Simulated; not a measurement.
# Pd4Ge4, r2SCAN: a self-consistent calculation at fixed positions

Program: an electronic-structure code (development build), plane waves with its own PAW datasets. The cell is strained, with displaced atoms. It was generated, and needn't be a real material.

## Input

Lengths are in Å, energies in eV and positions fractional. Keys for the starting density, mixing and convergence are left out.

```yaml
crystal:
  lattice:
    - [6.254906, -0.028668, 0.024022]
    - [-0.026483, 5.64336, -0.003739]
    - [0.01336, -0.002251, 3.39611]
  atoms:
    - { symbol: Pd, position: [0.166002, 0.939034, 0.241441] }
    - { symbol: Pd, position: [0.84949, 0.99555, 0.741277] }
    - { symbol: Pd, position: [0.640682, 0.503939, 0.757266] }
    - { symbol: Pd, position: [0.334137, 0.465033, 0.268602] }
    - { symbol: Ge, position: [0.56654, 0.16822, 0.25162] }
    - { symbol: Ge, position: [0.412922, 0.794299, 0.764295] }
    - { symbol: Ge, position: [0.064725, 0.355586, 0.793875] }
    - { symbol: Ge, position: [0.901055, 0.708692, 0.242722] }
kpoints:
  mp_grid: { grid: [3, 3, 5], shift: [0.5, 0.5, 0.0] }
magnetization:
  spin_polarized: false
scf:
  occupations: { method: fermi_dirac, width: 0.0386 }
  lower_state_search: "off"
hamiltonian:
  pseudopotentials: { kind: paw }
  xc: r2scan
basis:
  ecutwfc: 500
```

## Result

- Free energy: -45154.8837 eV per cell, -5644.3605 eV per atom (its zero depends on the PAW datasets)
- Energy extrapolated to zero smearing: -45154.8770 eV per cell
- Valence electrons: 128
- k-points at the start of the run: 23
- Spin: not polarised

Electrons near each atom are the smooth valence density's integral over a sphere (radii in Å: Pd 1.40, Ge 1.40). The spheres may overlap, only waves up to 11 Å⁻¹ are summed, and the values aren't ionic charges.

| Atom | Electrons |
|---|---|
| Pd 1 | 17.84 |
| Pd 2 | 17.72 |
| Pd 3 | 17.82 |
| Pd 4 | 17.86 |
| Ge 5 | 13.25 |
| Ge 6 | 13.48 |
| Ge 7 | 13.10 |
| Ge 8 | 13.72 |

Long-wave Fourier components of the smooth valence density, as its integral over the cell times exp(-iG·r), in electrons:

| h k l | d, Å | Re | Im |
|---|---|---|---|
| 1 0 0 | 6.255 | -1.26 | -1.42 |
| 0 1 0 | 5.643 | -2.06 | 6.61 |
| 1 -1 0 | 4.209 | 13.6 | -1.87 |
| 1 1 0 | 4.171 | 15.7 | 7.49 |
| 0 0 1 | 3.396 | 3.19 | -0.35 |
| 2 0 0 | 3.127 | 3.18 | 3.25 |
| 1 0 1 | 2.994 | -17.8 | -0.08 |
| 1 0 -1 | 2.975 | 22.5 | -1.43 |
| 0 1 -1 | 2.911 | -0.98 | 4.56 |
| 0 1 1 | 2.908 | -0.61 | -4.93 |
| 0 2 0 | 2.822 | 17.1 | 13.9 |
| 2 -1 0 | 2.746 | 20.2 | 8.11 |
| 2 1 0 | 2.725 | -23.1 | -0.66 |
| 1 -1 1 | 2.651 | -33.0 | 0.21 |

This state isn't known to be the ground state.
